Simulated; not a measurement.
# Fe10Y, PBE: a self-consistent calculation at fixed positions

Program: an electronic-structure code (development build), plane waves with its own PAW datasets. The cell is a crystal's, with a point defect. It was generated, and needn't be a real material.

## Input

Lengths are in Å, energies in eV and positions fractional. Keys for the starting density, mixing and convergence are left out.

```yaml
crystal:
  lattice:
    - [2.322515, 4.422144, 0.052835]
    - [-2.389203, 4.460647, -0.01166]
    - [0.107536, 0.039637, 7.844514]
  atoms:
    - { symbol: Fe, position: [0.490802, 0.528463, 0.238961] }
    - { symbol: Fe, position: [0.482824, 0.492704, 0.739162] }
    - { symbol: Fe, position: [0.429623, 0.016424, 0.24422] }
    - { symbol: Fe, position: [0.472913, 0.996929, 0.742783] }
    - { symbol: Fe, position: [0.03772, 0.490542, 0.240795] }
    - { symbol: Fe, position: [0.977536, 0.519814, 0.739846] }
    - { symbol: "Y", position: [0.003529, 0.009963, 0.979443] }
    - { symbol: Fe, position: [0.362516, 0.322681, 0.995326] }
    - { symbol: Fe, position: [0.32622, 0.332196, 0.49381] }
    - { symbol: Fe, position: [0.651131, 0.673235, 0.031138] }
    - { symbol: Fe, position: [0.687392, 0.664195, 0.514079] }
kpoints:
  mp_grid: { grid: [4, 4, 3], shift: [0.5, 0.0, 0.0] }
magnetization:
  spin_polarized: false
scf:
  occupations: { method: fermi_dirac }
  lower_state_search: "off"
hamiltonian:
  pseudopotentials: { kind: paw }
  xc: pbe
basis:
  ecutwfc: 420
```

## Result

- Free energy: -48645.5339 eV per cell, -4422.3213 eV per atom (its zero depends on the PAW datasets)
- Energy extrapolated to zero smearing: -48645.0714 eV per cell
- Valence electrons: 171
- k-points at the start of the run: 24
- Spin: not polarised

Electrons near each atom are the smooth valence density's integral over a sphere (radii in Å: Fe 1.40, Y 1.40). The spheres may overlap, only waves up to 11 Å⁻¹ are summed, and the values aren't ionic charges.

| Atom | Electrons |
|---|---|
| Fe 1 | 16.08 |
| Fe 2 | 15.87 |
| Fe 3 | 16.31 |
| Fe 4 | 16.05 |
| Fe 5 | 16.26 |
| Fe 6 | 16.10 |
| Y 7 | 9.05 |
| Fe 8 | 16.08 |
| Fe 9 | 15.80 |
| Fe 10 | 16.24 |
| Fe 11 | 15.85 |

Long-wave Fourier components of the smooth valence density, as its integral over the cell times exp(-iG·r), in electrons:

| h k l | d, Å | Re | Im |
|---|---|---|---|
| 0 0 1 | 7.842 | 9.12 | -0.50 |
| 1 1 0 | 4.441 | -45.4 | -4.25 |
| 0 1 0 | 4.189 | -44.4 | 0.73 |
| 1 0 0 | 4.134 | -45.6 | -10.4 |
| 0 0 2 | 3.921 | -20.0 | -12.6 |
| 1 1 1 | 3.881 | 6.63 | 0.02 |
| 1 1 -1 | 3.848 | 14.7 | -1.36 |
| 0 1 -1 | 3.725 | 7.55 | -2.05 |
| 1 0 1 | 3.701 | -5.08 | 0.63 |
| 0 1 1 | 3.665 | 7.69 | 0.83 |
| 1 0 -1 | 3.614 | 7.93 | -1.50 |
| 1 1 2 | 2.954 | -2.08 | 10.1 |
| 1 1 -2 | 2.925 | 11.8 | -0.33 |
| 0 1 -2 | 2.891 | -1.30 | -10.2 |

This state isn't known to be the ground state.
